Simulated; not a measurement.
# La8Cu6, a composed functional: a self-consistent calculation at fixed positions

Program: an electronic-structure code (development build), plane waves with its own PAW datasets. The cell is a known structure type with other elements put in, at an estimated volume. It was generated, and needn't be a real material.

## Input

Lengths are in Å, energies in eV and positions fractional. Keys for the starting density, mixing and convergence are left out.

```yaml
crystal:
  lattice:
    - [-4.435725, 4.435725, 4.435725]
    - [4.435725, -4.435725, 4.435725]
    - [4.435725, 4.435725, -4.435725]
  atoms:
    - { symbol: La, position: [0.148, 0.148, 0.148] }
    - { symbol: La, position: [0.852, 0.5, 0.0] }
    - { symbol: La, position: [0.5, 0.0, 0.352] }
    - { symbol: La, position: [0.0, 0.852, 0.5] }
    - { symbol: La, position: [0.352, 0.5, 0.0] }
    - { symbol: La, position: [0.648, 0.648, 0.648] }
    - { symbol: La, position: [0.0, 0.352, 0.5] }
    - { symbol: La, position: [0.5, 0.0, 0.852] }
    - { symbol: Cu, position: [0.25, 0.625, 0.375] }
    - { symbol: Cu, position: [0.375, 0.25, 0.625] }
    - { symbol: Cu, position: [0.75, 0.875, 0.125] }
    - { symbol: Cu, position: [0.125, 0.75, 0.875] }
    - { symbol: Cu, position: [0.625, 0.375, 0.25] }
    - { symbol: Cu, position: [0.875, 0.125, 0.75] }
kpoints:
  mp_grid: { grid: [3, 3, 3], shift: [0.0, 0.0, 0.0] }
magnetization:
  spin_polarized: false
scf:
  occupations: { method: fermi_dirac }
  lower_state_search: "off"
hamiltonian:
  pseudopotentials: { kind: paw }
  xc: { exchange: { rpbe: 0.25, rpw86: 0.75 }, correlation: lyp }
basis:
  ecutwfc: 420
```

## Result

- Free energy: -90206.2735 eV per cell, -6443.3053 eV per atom (its zero depends on the PAW datasets)
- Energy extrapolated to zero smearing: -90205.9536 eV per cell
- Valence electrons: 202
- k-points at the start of the run: 4
- Spin: not polarised

Electrons near each atom are the smooth valence density's integral over a sphere (radii in Å: La 1.40, Cu 1.40). The spheres may overlap, only waves up to 11 Å⁻¹ are summed, and the values aren't ionic charges.

| Atom | Electrons |
|---|---|
| La 1 | 8.34 |
| La 2 | 8.34 |
| La 3 | 8.34 |
| La 4 | 8.34 |
| La 5 | 8.34 |
| La 6 | 8.34 |
| La 7 | 8.34 |
| La 8 | 8.34 |
| Cu 9 | 18.57 |
| Cu 10 | 18.57 |
| Cu 11 | 18.57 |
| Cu 12 | 18.57 |
| Cu 13 | 18.57 |
| Cu 14 | 18.57 |

Long-wave Fourier components of the smooth valence density, as its integral over the cell times exp(-iG·r), in electrons:

| h k l | d, Å | Re | Im |
|---|---|---|---|
| 0 2 -1 | 3.622 | -18.0 | 34.4 |
| 1 1 0 | 3.622 | 18.0 | 34.4 |
| 1 1 -2 | 3.622 | -18.0 | -34.4 |
| 2 0 -1 | 3.622 | 18.0 | -34.4 |
| 0 1 1 | 3.622 | 18.0 | 34.4 |
| 0 1 -2 | 3.622 | 18.0 | 34.4 |
| 1 0 1 | 3.622 | 18.0 | 34.4 |
| 1 0 -2 | 3.622 | -18.0 | -34.4 |
| 1 -2 0 | 3.622 | 18.0 | 34.4 |
| 1 -2 1 | 3.622 | -18.0 | -34.4 |
| 2 -1 0 | 3.622 | -18.0 | 34.4 |
| 2 -1 -1 | 3.622 | -18.0 | 34.4 |
| 0 0 2 | 3.136 | -17.5 | 0.00 |
| 0 2 0 | 3.136 | -17.5 | 0.00 |

This state isn't known to be the ground state.
